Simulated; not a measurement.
# O4BrBi2, BLYP: a self-consistent calculation at fixed positions

Program: an electronic-structure code (development build), plane waves with its own PAW datasets. The cell is a crystal's, with a point defect. It was generated, and needn't be a real material.

## Input

Lengths are in Å, energies in eV and positions fractional. Keys for the starting density, mixing and convergence are left out.

```yaml
crystal:
  lattice:
    - [3.87194, -0.008018, 0.001934]
    - [-0.008018, 3.883844, -0.003062]
    - [0.004564, -0.007226, 9.131172]
  atoms:
    - { symbol: O, position: [0.524049, 0.975868, 0.848765] }
    - { symbol: O, position: [0.018421, 0.488465, 0.841586] }
    - { symbol: O, position: [0.491142, 0.988533, 0.146955] }
    - { symbol: O, position: [0.981993, 0.509665, 0.157176] }
    - { symbol: Br, position: [0.007984, 0.013062, 0.502821] }
    - { symbol: Bi, position: [0.489907, 0.48984, 0.728468] }
    - { symbol: Bi, position: [0.494255, 0.478539, 0.267636] }
kpoints:
  mp_grid: { grid: [5, 5, 2], shift: [0.5, 0.0, 0.5] }
magnetization:
  spin_polarized: false
scf:
  occupations: { method: cold, width: 0.0304 }
  lower_state_search: "off"
hamiltonian:
  pseudopotentials: { kind: paw }
  xc: blyp
total_charge: 1
basis:
  ecutwfc: 420
```

## Result

- Free energy: -29919.8568 eV per cell, -4274.2653 eV per atom (its zero depends on the PAW datasets)
- Energy extrapolated to zero smearing: -29919.8567 eV per cell
- Valence electrons: 60
- k-points at the start of the run: 25
- Spin: not polarised

Electrons near each atom are the smooth valence density's integral over a sphere (radii in Å: O 0.95, Br 1.40, Bi 1.40). The spheres may overlap, only waves up to 11 Å⁻¹ are summed, and the values aren't ionic charges.

| Atom | Electrons |
|---|---|
| O 1 | 5.35 |
| O 2 | 5.40 |
| O 3 | 5.36 |
| O 4 | 5.40 |
| Br 5 | 5.95 |
| Bi 6 | 12.65 |
| Bi 7 | 12.64 |

Long-wave Fourier components of the smooth valence density, as its integral over the cell times exp(-iG·r), in electrons:

| h k l | d, Å | Re | Im |
|---|---|---|---|
| 0 0 1 | 9.131 | 3.72 | 0.19 |
| 0 0 2 | 4.566 | -23.3 | -0.80 |
| 0 1 0 | 3.884 | -15.1 | -1.21 |
| 1 0 0 | 3.872 | -15.0 | -0.71 |
| 0 1 -1 | 3.576 | -0.54 | 1.09 |
| 0 1 1 | 3.572 | -1.35 | 1.20 |
| 1 0 1 | 3.566 | -1.39 | 0.65 |
| 1 0 -1 | 3.563 | -2.08 | 0.47 |
| 0 0 3 | 3.044 | -14.0 | -0.06 |
| 0 1 -2 | 2.961 | 18.3 | 0.77 |
| 0 1 2 | 2.956 | 18.8 | 1.16 |
| 1 0 2 | 2.954 | 16.8 | 0.80 |
| 1 0 -2 | 2.951 | 16.7 | 0.10 |
| 1 -1 0 | 2.748 | 0.44 | 0.71 |

This state isn't known to be the ground state.
